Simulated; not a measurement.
# Fe2Mn2O6, r2SCAN +U: a self-consistent calculation at fixed positions

Program: an electronic-structure code (development build), plane waves with its own PAW datasets. The cell is a known structure type with other elements put in, at an estimated volume. It was generated, and needn't be a real material.

## Input

Lengths are in Å, energies in eV and positions fractional. Keys for the starting density, mixing and convergence are left out.

```yaml
crystal:
  lattice:
    - [2.52727362, 4.37736411, 0.0]
    - [-2.52727362, 4.37736411, 0.0]
    - [0.0, -2.91824207, 4.5251424]
  atoms:
    - { symbol: Fe, position: [0.2871, 0.2871, 0.8613] }
    - { symbol: Fe, position: [0.7871, 0.7871, 0.3613] }
    - { symbol: Mn, position: [0.0, 0.0, 0.0] }
    - { symbol: Mn, position: [0.5, 0.5, 0.5] }
    - { symbol: O, position: [0.109, 0.3638, 0.1923] }
    - { symbol: O, position: [0.7195, 0.109, 0.1923] }
    - { symbol: O, position: [0.3638, 0.7195, 0.1923] }
    - { symbol: O, position: [0.2195, 0.8638, 0.6923] }
    - { symbol: O, position: [0.8638, 0.609, 0.6923] }
    - { symbol: O, position: [0.609, 0.2195, 0.6923] }
  symmetry: { detect: false, time_reversal: true }
kpoints:
  mp_grid: { grid: [4, 4, 4], shift: [0.0, 0.0, 0.5] }
magnetization:
  spin_polarized: true
scf:
  occupations: { method: fermi_dirac }
  lower_state_search: "off"
hamiltonian:
  pseudopotentials: { kind: paw }
  xc: r2scan
  hubbard:
    projectors: all-electron-ortho-atomic
    sites:
      - { species: Fe, l: d, u_eff: 2.35 }
      - { species: Mn, l: d, u_eff: 4.4 }
basis:
  ecutwfc: 500
```

## Result

- Free energy: -20187.6279 eV per cell, -2018.7628 eV per atom (its zero depends on the PAW datasets)
- Energy extrapolated to zero smearing: -20187.5967 eV per cell
- Valence electrons: 98
- k-points at the start of the run: 32
- Spin: collinear
- Total spin moment of the cell: about -2.0 μB

Electrons near each atom are the smooth valence density's integral over a sphere (radii in Å: Fe 1.40, Mn 1.40, O 0.95). The spheres may overlap, only waves up to 11 Å⁻¹ are summed, and the values aren't ionic charges. The spin moments are the program's own, from other spheres that don't overlap.

| Atom | Electrons | Spin moment, μB |
|---|---|---|
| Fe 1 | 15.40 | -3.94 |
| Fe 2 | 15.40 | -3.94 |
| Mn 3 | 15.39 | 3.41 |
| Mn 4 | 15.39 | 3.41 |
| O 5 | 5.79 | -0.25 |
| O 6 | 5.79 | -0.25 |
| O 7 | 5.79 | -0.25 |
| O 8 | 5.79 | -0.25 |
| O 9 | 5.79 | -0.25 |
| O 10 | 5.79 | -0.25 |

Long-wave Fourier components of the smooth valence density, as the integral over the cell of the density times exp(-iG·r), in electrons:

| h k l | d, Å | Re | Im |
|---|---|---|---|
| 0 1 -1 | 3.679 | 4.31 | -13.1 |
| 1 0 -1 | 3.679 | 4.31 | -13.1 |
| 1 1 0 | 3.679 | 4.31 | 13.1 |
| 0 1 1 | 2.682 | 28.1 | -17.4 |
| 1 0 1 | 2.682 | 28.1 | -17.4 |
| 1 1 -2 | 2.682 | 28.1 | 17.4 |
| 1 -1 0 | 2.527 | 27.1 | 0.00 |
| 1 2 -1 | 2.527 | 27.1 | 0.00 |
| 2 1 -1 | 2.527 | 27.1 | 0.00 |
| 0 0 2 | 2.263 | -2.29 | 4.21 |
| 1 -1 1 | 2.207 | 15.7 | 5.97 |
| 1 -1 -1 | 2.207 | -15.7 | 5.97 |
| 1 2 0 | 2.207 | 15.7 | 5.97 |
| 2 1 0 | 2.207 | -15.7 | -5.97 |

This state isn't known to be the ground state.
